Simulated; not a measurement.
# K2Cl2F8, PBE: a self-consistent calculation at fixed positions

Program: an electronic-structure code (development build), plane waves with its own PAW datasets. The cell is a slab in vacuum. It was generated, and needn't be a real material.

## Input

Lengths are in Å, energies in eV and positions fractional. Keys for the starting density, mixing and convergence are left out.

```yaml
crystal:
  lattice:
    - [5.525574, 0.0, 0.0]
    - [-2.78072, -4.797565, 0.0]
    - [0.0, 0.0, 17.322099]
  atoms:
    - { symbol: K, position: [0.715774, 0.256093, 0.184426] }
    - { symbol: K, position: [0.046111, 0.918207, 0.44744] }
    - { symbol: Cl, position: [0.057629, 0.928134, 0.051922] }
    - { symbol: Cl, position: [0.393601, 0.599095, 0.316614] }
    - { symbol: F, position: [0.230421, 0.272562, 0.083036] }
    - { symbol: F, position: [0.564174, 0.94888, 0.349513] }
    - { symbol: F, position: [0.72247, 0.77001, 0.085474] }
    - { symbol: F, position: [0.046065, 0.417587, 0.352632] }
    - { symbol: F, position: [0.245082, 0.772253, 0.086362] }
    - { symbol: F, position: [0.561343, 0.426351, 0.349504] }
    - { symbol: F, position: [0.390892, 0.593668, 0.216299] }
    - { symbol: F, position: [0.708611, 0.250692, 0.480375] }
kpoints:
  mp_grid: { grid: [4, 4, 1], shift: [0.0, 0.0, 0.0] }
magnetization:
  spin_polarized: false
scf:
  occupations: { method: fermi_dirac }
  lower_state_search: "off"
hamiltonian:
  pseudopotentials: { kind: paw }
  xc: pbe
basis:
  ecutwfc: 420
```

## Result

- Free energy: -11685.9770 eV per cell, -973.8314 eV per atom (its zero depends on the PAW datasets)
- Energy extrapolated to zero smearing: -11685.7861 eV per cell
- Valence electrons: 88
- k-points at the start of the run: 10
- Spin: not polarised

Electrons near each atom are the smooth valence density's integral over a sphere (radii in Å: K 1.40, Cl 1.28, F 0.96). The spheres may overlap, only waves up to 11 Å⁻¹ are summed, and the values aren't ionic charges.

| Atom | Electrons |
|---|---|
| K 1 | 7.76 |
| K 2 | 7.76 |
| Cl 3 | 6.83 |
| Cl 4 | 7.00 |
| F 5 | 6.66 |
| F 6 | 6.63 |
| F 7 | 6.67 |
| F 8 | 6.64 |
| F 9 | 6.66 |
| F 10 | 6.65 |
| F 11 | 6.68 |
| F 12 | 6.56 |

Long-wave Fourier components of the smooth valence density, as the integral over the cell of the density times exp(-iG·r), in electrons:

| h k l | d, Å | Re | Im |
|---|---|---|---|
| 0 0 1 | 17.322 | -0.99 | -54.3 |
| 0 0 2 | 8.661 | 6.07 | 0.29 |
| 0 0 3 | 5.774 | 5.23 | -29.9 |
| 0 1 0 | 4.798 | -3.71 | 0.91 |
| 1 -1 0 | 4.796 | -0.66 | 5.54 |
| 1 0 0 | 4.781 | -6.65 | -1.18 |
| 0 1 1 | 4.623 | 3.90 | 19.6 |
| 0 1 -1 | 4.623 | 1.80 | 0.83 |
| 1 -1 1 | 4.622 | 20.8 | 3.43 |
| 1 -1 -1 | 4.622 | 0.40 | -0.81 |
| 1 0 1 | 4.608 | 1.19 | 0.33 |
| 1 0 -1 | 4.608 | 4.87 | -21.5 |
| 0 0 4 | 4.330 | -13.7 | -15.2 |
| 0 1 2 | 4.197 | 21.5 | -3.96 |

This state isn't known to be the ground state.
